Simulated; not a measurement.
# H4Mg2, r2SCAN: a self-consistent calculation at fixed positions

Program: an electronic-structure code (development build), plane waves with its own PAW datasets. The cell is disordered. It was generated, and needn't be a real material.

## Input

Lengths are in Å, energies in eV and positions fractional. Keys for the starting density, mixing and convergence are left out.

```yaml
crystal:
  lattice:
    - [4.240493, 0.552995, 0.35812]
    - [0.553939, 3.962621, -0.285971]
    - [-0.302962, -0.157048, 3.99184]
  atoms:
    - { symbol: H, position: [0.694497, 0.460996, 0.052204] }
    - { symbol: H, position: [0.195834, 0.335267, 0.972811] }
    - { symbol: H, position: [0.502141, 0.303302, 0.813191] }
    - { symbol: H, position: [0.790139, 0.315234, 0.633454] }
    - { symbol: Mg, position: [0.426857, 0.846627, 0.468092] }
    - { symbol: Mg, position: [0.91719, 0.892726, 0.972284] }
kpoints:
  mp_grid: { grid: [4, 5, 5], shift: [0.0, 0.0, 0.5] }
magnetization:
  spin_polarized: false
scf:
  occupations: { method: fermi_dirac }
  lower_state_search: "off"
hamiltonian:
  pseudopotentials: { kind: paw }
  xc: r2scan
basis:
  ecutwfc: 500
```

## Result

- Free energy: -3912.3388 eV per cell, -652.0565 eV per atom (its zero depends on the PAW datasets)
- Energy extrapolated to zero smearing: -3912.3180 eV per cell
- Valence electrons: 24
- k-points at the start of the run: 51
- Spin: not polarised

Electrons near each atom are the smooth valence density's integral over a sphere (radii in Å: H 0.66, Mg 1.40). The spheres may overlap, only waves up to 11 Å⁻¹ are summed, and the values aren't ionic charges.

| Atom | Electrons |
|---|---|
| H 1 | 0.60 |
| H 2 | 0.55 |
| H 3 | 0.54 |
| H 4 | 0.54 |
| Mg 5 | 8.78 |
| Mg 6 | 8.85 |

Long-wave Fourier components of the smooth valence density, as its integral over the cell times exp(-iG·r), in electrons:

| h k l | d, Å | Re | Im |
|---|---|---|---|
| 1 0 0 | 4.144 | -0.76 | 1.25 |
| 0 0 1 | 3.975 | 1.39 | 0.92 |
| 0 1 0 | 3.845 | 8.72 | 8.98 |
| 1 1 0 | 3.275 | 2.13 | -0.73 |
| 0 1 -1 | 2.955 | -0.87 | -1.85 |
| 1 0 1 | 2.921 | 10.3 | 7.92 |
| 1 0 -1 | 2.818 | 12.7 | 3.94 |
| 1 1 -1 | 2.631 | 5.69 | 11.7 |
| 0 1 1 | 2.605 | 1.93 | -1.66 |
| 1 -1 0 | 2.512 | 0.77 | 1.38 |
| 1 1 1 | 2.436 | -0.03 | 12.9 |
| 1 -1 1 | 2.230 | 12.9 | -2.14 |
| 2 0 0 | 2.072 | 5.86 | 9.33 |
| 2 1 0 | 2.062 | -2.24 | 12.1 |

This state isn't known to be the ground state.
